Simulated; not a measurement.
# LaSe, PBE: a self-consistent calculation at fixed positions

Program: an electronic-structure code (development build), plane waves with its own PAW datasets. The cell is a known structure type with other elements put in, at an estimated volume. It was generated, and needn't be a real material.

## Input

Lengths are in Å, energies in eV and positions fractional. Keys for the starting density, mixing and convergence are left out.

```yaml
crystal:
  lattice:
    - [0.0, 3.032349, 3.032349]
    - [3.032349, 0.0, 3.032349]
    - [3.032349, 3.032349, 0.0]
  atoms:
    - { symbol: La, position: [0.0, 0.0, 0.0] }
    - { symbol: Se, position: [0.5, 0.5, 0.5] }
kpoints:
  mp_grid: { grid: [5, 5, 5], shift: [0.0, 0.0, 0.0] }
magnetization:
  spin_polarized: false
scf:
  occupations: { method: fermi_dirac }
  lower_state_search: "off"
hamiltonian:
  pseudopotentials: { kind: paw }
  xc: pbe
basis:
  ecutwfc: 420
```

## Result

- Free energy: -11723.1880 eV per cell, -5861.5940 eV per atom (its zero depends on the PAW datasets)
- Energy extrapolated to zero smearing: -11723.1678 eV per cell
- Valence electrons: 27
- k-points at the start of the run: 10
- Spin: not polarised

Electrons near each atom are the smooth valence density's integral over a sphere (radii in Å: La 1.40, Se 1.40). The spheres may overlap, only waves up to 11 Å⁻¹ are summed, and the values aren't ionic charges.

| Atom | Electrons |
|---|---|
| La 1 | 8.23 |
| Se 2 | 15.17 |

Long-wave Fourier components of the smooth valence density, as its integral over the cell times exp(-iG·r), in electrons:

| h k l | d, Å | Re | Im |
|---|---|---|---|
| 0 1 0 | 3.502 | -6.91 | 0.00 |
| 1 0 0 | 3.502 | -6.91 | 0.00 |
| 1 1 1 | 3.502 | -6.91 | 0.00 |
| 0 0 1 | 3.502 | -6.91 | 0.00 |
| 0 1 1 | 3.032 | 15.0 | 0.00 |
| 1 0 1 | 3.032 | 15.0 | 0.00 |
| 1 1 0 | 3.032 | 15.0 | 0.00 |
| 1 1 2 | 2.144 | 10.1 | 0.00 |
| 1 -1 0 | 2.144 | 10.1 | 0.00 |
| 0 1 -1 | 2.144 | 10.1 | 0.00 |
| 1 0 -1 | 2.144 | 10.1 | 0.00 |
| 1 2 1 | 2.144 | 10.1 | 0.00 |
| 2 1 1 | 2.144 | 10.1 | 0.00 |
| 1 2 2 | 1.829 | -6.07 | 0.00 |

This state isn't known to be the ground state.
